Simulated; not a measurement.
# Ca2Ir2Sn2H2, a composed functional: a self-consistent calculation at fixed positions

Program: an electronic-structure code (development build), plane waves with its own PAW datasets. The cell is a known structure type with other elements put in, then strained and with its atoms displaced. It was generated, and needn't be a real material.

## Input

Lengths are in Å, energies in eV and positions fractional. Keys for the starting density, mixing and convergence are left out.

```yaml
crystal:
  lattice:
    - [4.28125, -0.102866, -0.027513]
    - [-0.102866, 4.29929, -0.029337]
    - [-0.053359, -0.056897, 8.092883]
  atoms:
    - { symbol: Ca, position: [0.273628, 0.257063, 0.133618] }
    - { symbol: Ca, position: [0.714378, 0.714467, 0.872398] }
    - { symbol: Ir, position: [0.7432, 0.240929, 0.476792] }
    - { symbol: Ir, position: [0.27355, 0.77598, 0.487062] }
    - { symbol: Sn, position: [0.214496, 0.261885, 0.63137] }
    - { symbol: Sn, position: [0.77687, 0.743858, 0.3472] }
    - { symbol: H, position: [0.748587, 0.231412, 0.019701] }
    - { symbol: H, position: [0.254575, 0.729292, 0.998874] }
kpoints:
  mp_grid: { grid: [4, 4, 3], shift: [0.0, 0.5, 0.0] }
magnetization:
  spin_polarized: false
scf:
  occupations: { method: fermi_dirac, width: 0.0496 }
  lower_state_search: "off"
hamiltonian:
  pseudopotentials: { kind: paw }
  xc: { exchange: { pbe: 0.17, b88: 0.83 }, correlation: pbesol }
basis:
  ecutwfc: 420
```

## Result

- Free energy: -39748.7642 eV per cell, -4968.5955 eV per atom (its zero depends on the PAW datasets)
- Energy extrapolated to zero smearing: -39748.7558 eV per cell
- Valence electrons: 84
- k-points at the start of the run: 24
- Spin: not polarised

Electrons near each atom are the smooth valence density's integral over a sphere (radii in Å: Ca 1.40, Ir 1.40, Sn 1.40, H 0.66). The spheres may overlap, only waves up to 11 Å⁻¹ are summed, and the values aren't ionic charges.

| Atom | Electrons |
|---|---|
| Ca 1 | 8.40 |
| Ca 2 | 8.37 |
| Ir 3 | 16.45 |
| Ir 4 | 16.41 |
| Sn 5 | 12.89 |
| Sn 6 | 13.05 |
| H 7 | 0.65 |
| H 8 | 0.65 |

Long-wave Fourier components of the smooth valence density, as its integral over the cell times exp(-iG·r), in electrons:

| h k l | d, Å | Re | Im |
|---|---|---|---|
| 0 0 1 | 8.092 | -33.1 | -5.01 |
| 0 1 0 | 4.295 | -0.25 | -0.33 |
| 1 0 0 | 4.277 | -1.09 | 0.11 |
| 0 0 2 | 4.046 | 20.9 | 4.87 |
| 0 1 -1 | 3.817 | -7.87 | 2.48 |
| 1 0 -1 | 3.803 | -8.14 | 0.87 |
| 0 1 1 | 3.772 | 1.46 | -0.21 |
| 1 0 1 | 3.760 | 4.42 | 1.13 |
| 1 -1 0 | 3.106 | 5.36 | 0.36 |
| 0 1 -2 | 2.966 | 27.8 | -1.20 |
| 1 1 0 | 2.961 | -5.59 | -3.37 |
| 1 0 -2 | 2.959 | 24.8 | -0.59 |
| 0 1 2 | 2.924 | -22.8 | -1.74 |
| 1 0 2 | 2.920 | -29.1 | -3.08 |

This state isn't known to be the ground state.
